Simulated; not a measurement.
# Fe4H4Mn, r2SCAN: a self-consistent calculation at fixed positions

Program: an electronic-structure code (development build), plane waves with its own PAW datasets. The cell is a known structure type with other elements put in, at an estimated volume. It was generated, and needn't be a real material.

## Input

Lengths are in Å, energies in eV and positions fractional. Keys for the starting density, mixing and convergence are left out.

```yaml
crystal:
  lattice:
    - [0.0, 0.0, 4.13296912]
    - [3.18438544, -3.18438544, 2.06648507]
    - [3.18438544, 3.18438544, -2.06648507]
  atoms:
    - { symbol: Fe, position: [0.211, 0.184, 0.606] }
    - { symbol: Fe, position: [0.395, 0.394, 0.184] }
    - { symbol: Fe, position: [0.789, 0.816, 0.394] }
    - { symbol: Fe, position: [0.605, 0.606, 0.816] }
    - { symbol: H, position: [0.292, 0.774, 0.358] }
    - { symbol: H, position: [0.066, 0.642, 0.774] }
    - { symbol: H, position: [0.708, 0.226, 0.642] }
    - { symbol: H, position: [0.934, 0.358, 0.226] }
    - { symbol: Mn, position: [0.0, 0.0, 0.0] }
kpoints:
  mp_grid: { grid: [5, 4, 4], shift: [0.5, 0.5, 0.5] }
magnetization:
  spin_polarized: false
scf:
  occupations: { method: fermi_dirac, width: 0.0193 }
  lower_state_search: "off"
hamiltonian:
  pseudopotentials: { kind: paw }
  xc: r2scan
basis:
  ecutwfc: 500
```

## Result

- Free energy: -21902.4228 eV per cell, -2433.6025 eV per atom (its zero depends on the PAW datasets)
- Energy extrapolated to zero smearing: -21902.4142 eV per cell
- Valence electrons: 83
- k-points at the start of the run: 40
- Spin: not polarised

Electrons near each atom are the smooth valence density's integral over a sphere (radii in Å: Fe 1.40, H 0.66, Mn 1.40). The spheres may overlap, only waves up to 11 Å⁻¹ are summed, and the values aren't ionic charges.

| Atom | Electrons |
|---|---|
| Fe 1 | 15.39 |
| Fe 2 | 15.39 |
| Fe 3 | 15.39 |
| Fe 4 | 15.39 |
| H 5 | 0.62 |
| H 6 | 0.62 |
| H 7 | 0.62 |
| H 8 | 0.62 |
| Mn 9 | 14.36 |

Long-wave Fourier components of the smooth valence density, as its integral over the cell times exp(-iG·r), in electrons:

| h k l | d, Å | Re | Im |
|---|---|---|---|
| 0 1 0 | 4.503 | 1.41 | 0.00 |
| 0 0 1 | 4.503 | 1.41 | 0.00 |
| 1 0 0 | 3.467 | -1.35 | 0.00 |
| 1 0 -1 | 3.467 | -1.35 | 0.00 |
| 1 1 0 | 3.467 | -1.35 | 0.00 |
| 1 1 -1 | 3.467 | -1.35 | 0.00 |
| 0 1 1 | 3.184 | -4.45 | 0.00 |
| 0 1 -1 | 3.184 | -4.45 | 0.00 |
| 1 0 1 | 2.345 | -0.56 | 0.00 |
| 1 1 1 | 2.345 | 45.0 | 0.00 |
| 1 2 0 | 2.345 | -0.56 | 0.00 |
| 1 -1 0 | 2.345 | 45.0 | 0.00 |
| 1 -1 -1 | 2.345 | -0.56 | 0.00 |
| 1 0 -2 | 2.345 | 45.0 | 0.00 |

This state isn't known to be the ground state.
